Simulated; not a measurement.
# Se2Si2La2, revPBE: a self-consistent calculation at fixed positions

Program: an electronic-structure code (development build), plane waves with its own PAW datasets. The cell is a known structure type with other elements put in, at an estimated volume. It was generated, and needn't be a real material.

## Input

Lengths are in Å, energies in eV and positions fractional. Keys for the starting density, mixing and convergence are left out.

```yaml
crystal:
  lattice:
    - [4.039836, 0.0, 0.0]
    - [0.0, 4.039836, 0.0]
    - [0.0, 0.0, 8.885065]
  atoms:
    - { symbol: Se, position: [0.0, 0.0, 0.0] }
    - { symbol: Se, position: [0.5, 0.5, 0.0] }
    - { symbol: Si, position: [0.0, 0.5, 0.635] }
    - { symbol: Si, position: [0.5, 0.0, 0.365] }
    - { symbol: La, position: [0.0, 0.5, 0.284] }
    - { symbol: La, position: [0.5, 0.0, 0.716] }
kpoints:
  mp_grid: { grid: [5, 5, 2], shift: [0.5, 0.5, 0.0] }
magnetization:
  spin_polarized: false
scf:
  occupations: { method: fermi_dirac }
  lower_state_search: "off"
hamiltonian:
  pseudopotentials: { kind: paw }
  xc: revpbe
basis:
  ecutwfc: 420
```

## Result

- Free energy: -24739.0777 eV per cell, -4123.1796 eV per atom (its zero depends on the PAW datasets)
- Energy extrapolated to zero smearing: -24739.0028 eV per cell
- Valence electrons: 62
- k-points at the start of the run: 12
- Spin: not polarised

Electrons near each atom are the smooth valence density's integral over a sphere (radii in Å: Se 1.40, Si 1.40, La 1.40). The spheres may overlap, only waves up to 11 Å⁻¹ are summed, and the values aren't ionic charges.

| Atom | Electrons |
|---|---|
| Se 1 | 14.86 |
| Se 2 | 14.86 |
| Si 3 | 3.15 |
| Si 4 | 3.15 |
| La 5 | 8.31 |
| La 6 | 8.31 |

Long-wave Fourier components of the smooth valence density, as its integral over the cell times exp(-iG·r), in electrons:

| h k l | d, Å | Re | Im |
|---|---|---|---|
| 0 0 1 | 8.885 | 21.6 | 0.00 |
| 0 0 2 | 4.442 | 13.7 | 0.00 |
| 0 1 1 | 3.678 | 0.00 | 7.96 |
| 0 1 -1 | 3.678 | 0.00 | -7.96 |
| 1 0 1 | 3.678 | 0.00 | -7.96 |
| 1 0 -1 | 3.678 | 0.00 | 7.96 |
| 0 1 2 | 2.989 | 0.00 | -1.21 |
| 0 1 -2 | 2.989 | 0.00 | 1.21 |
| 1 0 2 | 2.989 | 0.00 | 1.21 |
| 1 0 -2 | 2.989 | 0.00 | -1.21 |
| 0 0 3 | 2.962 | 27.8 | 0.00 |
| 1 1 0 | 2.857 | 12.1 | 0.00 |
| 1 -1 0 | 2.857 | 12.1 | 0.00 |
| 1 1 1 | 2.720 | 22.6 | 0.00 |

This state isn't known to be the ground state.
